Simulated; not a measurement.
# Tl3Se3As, PBE: a self-consistent calculation at fixed positions

Program: an electronic-structure code (development build), plane waves with its own PAW datasets. The cell is strained, with displaced atoms. It was generated, and needn't be a real material.

## Input

Lengths are in Å, energies in eV and positions fractional. Keys for the starting density, mixing and convergence are left out.

```yaml
crystal:
  lattice:
    - [4.996095, 2.829452, 2.463374]
    - [-5.00137, 2.910868, 2.376283]
    - [0.067871, -5.627764, 2.284197]
  atoms:
    - { symbol: Tl, position: [0.204014, 0.209073, 0.597627] }
    - { symbol: Tl, position: [0.612701, 0.214934, 0.212176] }
    - { symbol: Tl, position: [0.181437, 0.586219, 0.201316] }
    - { symbol: Se, position: [0.644057, 0.640149, 0.046061] }
    - { symbol: Se, position: [0.037697, 0.64828, 0.65593] }
    - { symbol: Se, position: [0.656514, 0.055645, 0.670865] }
    - { symbol: As, position: [0.732597, 0.745212, 0.744183] }
kpoints:
  mp_grid: { grid: [3, 3, 4], shift: [0.5, 0.5, 0.5] }
magnetization:
  spin_polarized: false
scf:
  occupations: { method: fermi_dirac }
  lower_state_search: "off"
hamiltonian:
  pseudopotentials: { kind: paw }
  xc: pbe
basis:
  ecutwfc: 420
```

## Result

- Free energy: -55596.3353 eV per cell, -7942.3336 eV per atom (its zero depends on the PAW datasets)
- Energy extrapolated to zero smearing: -55596.2954 eV per cell
- Valence electrons: 102
- k-points at the start of the run: 18
- Spin: not polarised

Electrons near each atom are the smooth valence density's integral over a sphere (radii in Å: Tl 1.40, Se 1.40, As 1.40). The spheres may overlap, only waves up to 11 Å⁻¹ are summed, and the values aren't ionic charges.

| Atom | Electrons |
|---|---|
| Tl 1 | 11.17 |
| Tl 2 | 11.19 |
| Tl 3 | 11.17 |
| Se 4 | 15.03 |
| Se 5 | 15.02 |
| Se 6 | 15.03 |
| As 7 | 14.32 |

Long-wave Fourier components of the smooth valence density, as the integral over the cell of the density times exp(-iG·r), in electrons:

| h k l | d, Å | Re | Im |
|---|---|---|---|
| 1 0 0 | 5.558 | -4.88 | 19.7 |
| 0 1 0 | 5.507 | -8.56 | 15.4 |
| 0 0 1 | 5.373 | -4.47 | 18.9 |
| 1 -1 0 | 4.998 | -1.63 | -0.04 |
| 0 1 -1 | 4.963 | -0.51 | -1.21 |
| 1 0 -1 | 4.892 | -1.10 | 2.35 |
| 1 -1 1 | 3.704 | 9.32 | 9.66 |
| 1 1 -1 | 3.700 | 13.0 | 10.0 |
| 1 -1 -1 | 3.616 | 12.0 | -8.22 |
| 1 1 0 | 3.321 | -22.3 | 19.4 |
| 1 0 1 | 3.293 | -23.8 | 18.6 |
| 0 1 1 | 3.251 | -22.7 | 21.3 |
| 2 -1 0 | 2.990 | -8.50 | 2.57 |
| 0 2 -1 | 2.981 | -5.12 | 4.20 |

This state isn't known to be the ground state.
